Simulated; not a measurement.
# Ba2YCu3O7, r2SCAN: a self-consistent calculation at fixed positions

Program: an electronic-structure code (development build), plane waves with its own PAW datasets. The cell is strained, with displaced atoms. It was generated, and needn't be a real material.

## Input

Lengths are in Å, energies in eV and positions fractional. Keys for the starting density, mixing and convergence are left out.

```yaml
crystal:
  lattice:
    - [3.817722, 0.019152, 0.055413]
    - [0.019483, 3.833635, 0.023614]
    - [0.169221, 0.070886, 11.497142]
  atoms:
    - { symbol: Ba, position: [0.493453, 0.498032, 0.193324] }
    - { symbol: Ba, position: [0.517193, 0.513871, 0.82167] }
    - { symbol: "Y", position: [0.521461, 0.481725, 0.505543] }
    - { symbol: Cu, position: [0.0067, 0.995941, 0.996481] }
    - { symbol: Cu, position: [0.03369, 0.007822, 0.364891] }
    - { symbol: Cu, position: [0.032578, 0.006411, 0.640115] }
    - { symbol: O, position: [0.007142, 0.00112, 0.154995] }
    - { symbol: O, position: [0.012221, 0.004602, 0.845763] }
    - { symbol: O, position: [0.485311, 0.017429, 0.377073] }
    - { symbol: O, position: [0.510288, 0.002374, 0.6206] }
    - { symbol: O, position: [0.970797, 0.47456, 0.374266] }
    - { symbol: O, position: [0.008808, 0.488331, 0.632558] }
    - { symbol: O, position: [0.977305, 0.513475, 0.992793] }
kpoints:
  mp_grid: { grid: [5, 5, 2], shift: [0.5, 0.0, 0.0] }
magnetization:
  spin_polarized: false
scf:
  occupations: { method: fermi_dirac, width: 0.0257 }
  lower_state_search: "off"
hamiltonian:
  pseudopotentials: { kind: paw }
  xc: r2scan
basis:
  ecutwfc: 500
```

## Result

- Free energy: -39669.9107 eV per cell, -3051.5316 eV per atom (its zero depends on the PAW datasets)
- Energy extrapolated to zero smearing: -39669.9055 eV per cell
- Valence electrons: 130
- k-points at the start of the run: 26
- Spin: not polarised

Electrons near each atom are the smooth valence density's integral over a sphere (radii in Å: Ba 1.40, Y 1.40, Cu 1.40, O 0.95). The spheres may overlap, only waves up to 11 Å⁻¹ are summed, and the values aren't ionic charges.

| Atom | Electrons |
|---|---|
| Ba 1 | 7.41 |
| Ba 2 | 7.40 |
| Y 3 | 9.01 |
| Cu 4 | 19.83 |
| Cu 5 | 19.60 |
| Cu 6 | 19.37 |
| O 7 | 5.67 |
| O 8 | 5.74 |
| O 9 | 5.80 |
| O 10 | 5.77 |
| O 11 | 5.76 |
| O 12 | 5.74 |
| O 13 | 5.66 |

Long-wave Fourier components of the smooth valence density, as the integral over the cell of the density times exp(-iG·r), in electrons:

| h k l | d, Å | Re | Im |
|---|---|---|---|
| 0 0 1 | 11.493 | -12.7 | 1.17 |
| 0 0 2 | 5.746 | 11.8 | 1.83 |
| 0 1 0 | 3.833 | 35.9 | -2.99 |
| 0 0 3 | 3.831 | 36.2 | 2.20 |
| 1 0 0 | 3.816 | 45.5 | -5.36 |
| 1 0 1 | 3.654 | 9.25 | 3.92 |
| 0 1 1 | 3.650 | -2.78 | 3.94 |
| 0 1 -1 | 3.623 | -0.68 | 3.62 |
| 1 0 -1 | 3.591 | 9.67 | 1.72 |
| 1 0 2 | 3.223 | 9.80 | 2.91 |
| 0 1 2 | 3.207 | 3.29 | 0.52 |
| 0 1 -2 | 3.171 | 1.86 | -0.03 |
| 1 0 -2 | 3.137 | 10.6 | 0.78 |
| 0 0 4 | 2.873 | -27.8 | 3.61 |

This state isn't known to be the ground state.
